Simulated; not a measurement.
# F6CoPt, PBEsol: a self-consistent calculation at fixed positions

Program: an electronic-structure code (development build), plane waves with its own PAW datasets. The cell is a crystal's, with a point defect. It was generated, and needn't be a real material. It carries a charge of -2 e.

## Input

Lengths are in Å, energies in eV and positions fractional. Keys for the starting density, mixing and convergence are left out.

```yaml
crystal:
  lattice:
    - [5.103385, 0.040269, 0.023744]
    - [-2.516819, 4.36712, -0.039293]
    - [-0.001389, -2.953984, 4.647933]
  atoms:
    - { symbol: F, position: [0.019828, 0.999684, 0.034992] }
    - { symbol: Co, position: [0.503741, 0.030733, 0.519027] }
    - { symbol: F, position: [0.278759, 0.865346, 0.74327] }
    - { symbol: F, position: [0.841158, 0.098767, 0.73801] }
    - { symbol: F, position: [0.641882, 0.504883, 0.770091] }
    - { symbol: F, position: [0.753046, 0.097238, 0.243735] }
    - { symbol: Pt, position: [0.078618, 0.892605, 0.26903] }
    - { symbol: F, position: [0.371399, 0.483945, 0.248318] }
kpoints:
  mp_grid: { grid: [4, 5, 4], shift: [0.0, 0.5, 0.5] }
magnetization:
  spin_polarized: false
scf:
  occupations: { method: fermi_dirac, width: 0.0902 }
  lower_state_search: "off"
hamiltonian:
  pseudopotentials: { kind: paw }
  xc: pbesol
total_charge: -2
basis:
  ecutwfc: 420
```

## Result

- Free energy: -22255.3958 eV per cell, -2781.9245 eV per atom (its zero depends on the PAW datasets)
- Energy extrapolated to zero smearing: -22255.3162 eV per cell
- Valence electrons: 79
- k-points at the start of the run: 40
- Spin: not polarised

Electrons near each atom are the smooth valence density's integral over a sphere (radii in Å: F 0.96, Co 1.39, Pt 1.40). The spheres may overlap, only waves up to 11 Å⁻¹ are summed, and the values aren't ionic charges.

| Atom | Electrons |
|---|---|
| F 1 | 6.94 |
| Co 2 | 17.77 |
| F 3 | 6.69 |
| F 4 | 6.69 |
| F 5 | 6.71 |
| F 6 | 6.69 |
| Pt 7 | 17.72 |
| F 8 | 6.67 |

Long-wave Fourier components of the smooth valence density, as the integral over the cell of the density times exp(-iG·r), in electrons:

| h k l | d, Å | Re | Im |
|---|---|---|---|
| 0 0 1 | 4.629 | -9.74 | -7.48 |
| 1 0 0 | 4.233 | -2.05 | -1.40 |
| 0 1 -1 | 4.198 | -13.7 | 7.77 |
| 1 -1 0 | 4.160 | -2.98 | -8.16 |
| 1 0 -1 | 3.739 | 25.6 | 11.9 |
| 1 -1 1 | 3.729 | 17.9 | -8.16 |
| 0 1 0 | 3.688 | 30.8 | 2.41 |
| 0 1 -2 | 2.739 | 9.05 | -0.52 |
| 1 0 1 | 2.738 | 8.31 | -8.65 |
| 1 -1 -1 | 2.702 | 16.2 | 10.4 |
| 1 1 -1 | 2.555 | -0.20 | 3.31 |
| 2 -1 0 | 2.551 | 5.43 | -4.22 |
| 1 -2 1 | 2.520 | -3.04 | 2.42 |
| 1 -1 2 | 2.361 | -6.17 | 2.25 |

This state isn't known to be the ground state. Spin polarisation was switched off, and a magnetic state may lie much lower.
